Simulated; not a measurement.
# YAs, PBE: a self-consistent calculation at fixed positions

Program: an electronic-structure code (development build), plane waves with its own PAW datasets. The cell matches entry 7222977 of the Crystallography Open Database, at 1.020 times its volume per atom.

## Input

Lengths are in Å, energies in eV and positions fractional. Keys for the starting density, mixing and convergence are left out.

```yaml
crystal:
  lattice:
    - [0.0, 2.924142, 2.924142]
    - [2.924142, 0.0, 2.924142]
    - [2.924142, 2.924142, 0.0]
  atoms:
    - { symbol: "Y", position: [0.0, 0.0, 0.0] }
    - { symbol: As, position: [0.5, 0.5, 0.5] }
kpoints:
  mp_grid: { grid: [5, 5, 5], shift: [0.0, 0.0, 0.0] }
magnetization:
  spin_polarized: false
scf:
  occupations: { method: fermi_dirac }
  lower_state_search: "off"
hamiltonian:
  pseudopotentials: { kind: paw }
  xc: pbe
basis:
  ecutwfc: 420
```

## Result

- Free energy: -8707.9348 eV per cell, -4353.9674 eV per atom (its zero depends on the PAW datasets)
- Energy extrapolated to zero smearing: -8707.9289 eV per cell
- Valence electrons: 26
- k-points at the start of the run: 10
- Spin: not polarised

Electrons near each atom are the smooth valence density's integral over a sphere (radii in Å: Y 1.40, As 1.40). The spheres may overlap, only waves up to 11 Å⁻¹ are summed, and the values aren't ionic charges.

| Atom | Electrons |
|---|---|
| Y 1 | 8.85 |
| As 2 | 14.24 |

Long-wave Fourier components of the smooth valence density, as its integral over the cell times exp(-iG·r), in electrons:

| h k l | d, Å | Re | Im |
|---|---|---|---|
| 0 1 0 | 3.377 | -4.99 | 0.00 |
| 1 0 0 | 3.377 | -4.99 | 0.00 |
| 0 0 1 | 3.377 | -4.99 | 0.00 |
| 1 1 1 | 3.377 | -4.99 | 0.00 |
| 0 1 1 | 2.924 | 15.0 | 0.00 |
| 1 0 1 | 2.924 | 15.0 | 0.00 |
| 1 1 0 | 2.924 | 15.0 | 0.00 |
| 0 1 -1 | 2.068 | 10.4 | 0.00 |
| 1 0 -1 | 2.068 | 10.4 | 0.00 |
| 1 1 2 | 2.068 | 10.4 | 0.00 |
| 1 2 1 | 2.068 | 10.4 | 0.00 |
| 1 -1 0 | 2.068 | 10.4 | 0.00 |
| 2 1 1 | 2.068 | 10.4 | 0.00 |
| 0 2 1 | 1.763 | -4.01 | 0.00 |

This state isn't known to be the ground state.
